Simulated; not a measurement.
# CaI2, r2SCAN: a self-consistent calculation at fixed positions

Program: an electronic-structure code (development build), plane waves with its own PAW datasets. The cell is strained, with displaced atoms. It was generated, and needn't be a real material.

## Input

Lengths are in Å, energies in eV and positions fractional. Keys for the starting density, mixing and convergence are left out.

```yaml
crystal:
  lattice:
    - [2.141604, 3.876537, 0.003712]
    - [-2.178403, 3.897783, 0.014381]
    - [-0.016575, 0.016228, 6.87532]
  atoms:
    - { symbol: Ca, position: [0.042462, 0.986625, 0.011793] }
    - { symbol: I, position: [0.316216, 0.430507, 0.230598] }
    - { symbol: I, position: [0.662212, 0.608264, 0.756402] }
kpoints:
  mp_grid: { grid: [5, 5, 3], shift: [0.5, 0.0, 0.5] }
magnetization:
  spin_polarized: false
scf:
  occupations: { method: fermi_dirac, width: 0.0332 }
  lower_state_search: "off"
hamiltonian:
  pseudopotentials: { kind: paw }
  xc: r2scan
basis:
  ecutwfc: 500
```

## Result

- Free energy: -16882.3869 eV per cell, -5627.4623 eV per atom (its zero depends on the PAW datasets)
- Energy extrapolated to zero smearing: -16882.3869 eV per cell
- Valence electrons: 44
- k-points at the start of the run: 38
- Spin: not polarised

Electrons near each atom are the smooth valence density's integral over a sphere (radii in Å: Ca 1.40, I 1.40). The spheres may overlap, only waves up to 11 Å⁻¹ are summed, and the values aren't ionic charges.

| Atom | Electrons |
|---|---|
| Ca 1 | 8.57 |
| I 2 | 15.25 |
| I 3 | 15.19 |

Long-wave Fourier components of the smooth valence density, as its integral over the cell times exp(-iG·r), in electrons:

| h k l | d, Å | Re | Im |
|---|---|---|---|
| 0 0 1 | 6.875 | 11.0 | -0.48 |
| 1 1 0 | 3.887 | 4.78 | -1.12 |
| 0 1 0 | 3.792 | -13.8 | 3.07 |
| 1 0 0 | 3.761 | -4.83 | -2.51 |
| 0 0 2 | 3.438 | -16.0 | -2.74 |
| 1 1 1 | 3.390 | 28.1 | -1.87 |
| 1 1 -1 | 3.377 | -16.1 | 1.44 |
| 0 1 1 | 3.329 | -7.14 | 1.16 |
| 0 1 -1 | 3.311 | 15.8 | -0.68 |
| 1 0 -1 | 3.302 | 24.4 | -0.67 |
| 1 0 1 | 3.297 | -14.4 | -4.23 |
| 1 1 2 | 2.581 | 8.95 | -1.54 |
| 1 1 -2 | 2.569 | 3.20 | 0.04 |
| 0 1 2 | 2.555 | 17.8 | -0.82 |

This state isn't known to be the ground state.
